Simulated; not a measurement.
# Si2Re4Se8Br2, r2SCAN: a self-consistent calculation at fixed positions

Program: an electronic-structure code (development build), plane waves with its own PAW datasets. The cell is a known structure type with other elements put in, at an estimated volume. It was generated, and needn't be a real material.

## Input

Lengths are in Å, energies in eV and positions fractional. Keys for the starting density, mixing and convergence are left out.

```yaml
crystal:
  lattice:
    - [0.0, 3.865263, 0.0]
    - [9.786238, -1.932632, 0.0]
    - [-4.485772, 1.932632, -9.906076]
  atoms:
    - { symbol: Si, position: [0.8375, 0.1126, 0.4376] }
    - { symbol: Si, position: [0.1625, 0.8874, 0.5624] }
    - { symbol: Re, position: [0.20117, 0.30474, 0.9024] }
    - { symbol: Re, position: [0.79883, 0.69526, 0.0976] }
    - { symbol: Re, position: [0.5478, 0.3252, 0.2296] }
    - { symbol: Re, position: [0.4522, 0.6748, 0.7704] }
    - { symbol: Se, position: [0.2851, 0.9169, 0.3467] }
    - { symbol: Se, position: [0.7149, 0.0831, 0.6533] }
    - { symbol: Se, position: [0.5941, 0.1646, 0.9764] }
    - { symbol: Se, position: [0.4059, 0.8354, 0.0236] }
    - { symbol: Se, position: [0.1784, 0.5019, 0.1451] }
    - { symbol: Se, position: [0.8216, 0.4981, 0.8549] }
    - { symbol: Se, position: [0.9592, 0.1366, 0.2182] }
    - { symbol: Se, position: [0.0408, 0.8634, 0.7818] }
    - { symbol: Br, position: [0.3964, 0.3278, 0.535] }
    - { symbol: Br, position: [0.6036, 0.6722, 0.465] }
kpoints:
  mp_grid: { grid: [5, 2, 2], shift: [0.5, 0.5, 0.5] }
magnetization:
  spin_polarized: false
scf:
  occupations: { method: fermi_dirac }
  lower_state_search: "off"
hamiltonian:
  pseudopotentials: { kind: paw }
  xc: r2scan
basis:
  ecutwfc: 500
```

## Result

- Free energy: -94203.2358 eV per cell, -5887.7022 eV per atom (its zero depends on the PAW datasets)
- Energy extrapolated to zero smearing: -94202.9146 eV per cell
- Valence electrons: 210
- k-points at the start of the run: 10
- Spin: not polarised

Electrons near each atom are the smooth valence density's integral over a sphere (radii in Å: Si 1.40, Re 1.40, Se 1.40, Br 1.40). The spheres may overlap, only waves up to 11 Å⁻¹ are summed, and the values aren't ionic charges.

| Atom | Electrons |
|---|---|
| Si 1 | 3.09 |
| Si 2 | 3.09 |
| Re 3 | 13.24 |
| Re 4 | 13.24 |
| Re 5 | 13.24 |
| Re 6 | 13.24 |
| Se 7 | 15.03 |
| Se 8 | 15.03 |
| Se 9 | 15.00 |
| Se 10 | 15.00 |
| Se 11 | 14.98 |
| Se 12 | 14.98 |
| Se 13 | 14.99 |
| Se 14 | 14.99 |
| Br 15 | 6.05 |
| Br 16 | 6.05 |

Long-wave Fourier components of the smooth valence density, as its integral over the cell times exp(-iG·r), in electrons:

| h k l | d, Å | Re | Im |
|---|---|---|---|
| 0 0 1 | 9.906 | 45.3 | 0.00 |
| 0 1 0 | 8.915 | 8.58 | 0.00 |
| 0 1 -1 | 8.629 | -7.82 | 0.00 |
| 0 1 1 | 5.580 | -33.5 | 0.00 |
| 0 1 -2 | 5.371 | 1.06 | 0.00 |
| 0 0 2 | 4.953 | -17.5 | 0.00 |
| 0 2 -1 | 4.889 | -19.0 | 0.00 |
| 0 2 0 | 4.457 | -11.9 | 0.00 |
| 0 2 -2 | 4.314 | 10.7 | 0.00 |
| 1 0 0 | 3.772 | -8.96 | 0.00 |
| 1 -1 1 | 3.772 | -8.96 | 0.00 |
| 0 1 2 | 3.726 | -0.11 | 0.00 |
| 1 0 1 | 3.652 | -13.2 | 0.00 |
| 1 -1 0 | 3.652 | -13.2 | 0.00 |

This state isn't known to be the ground state.
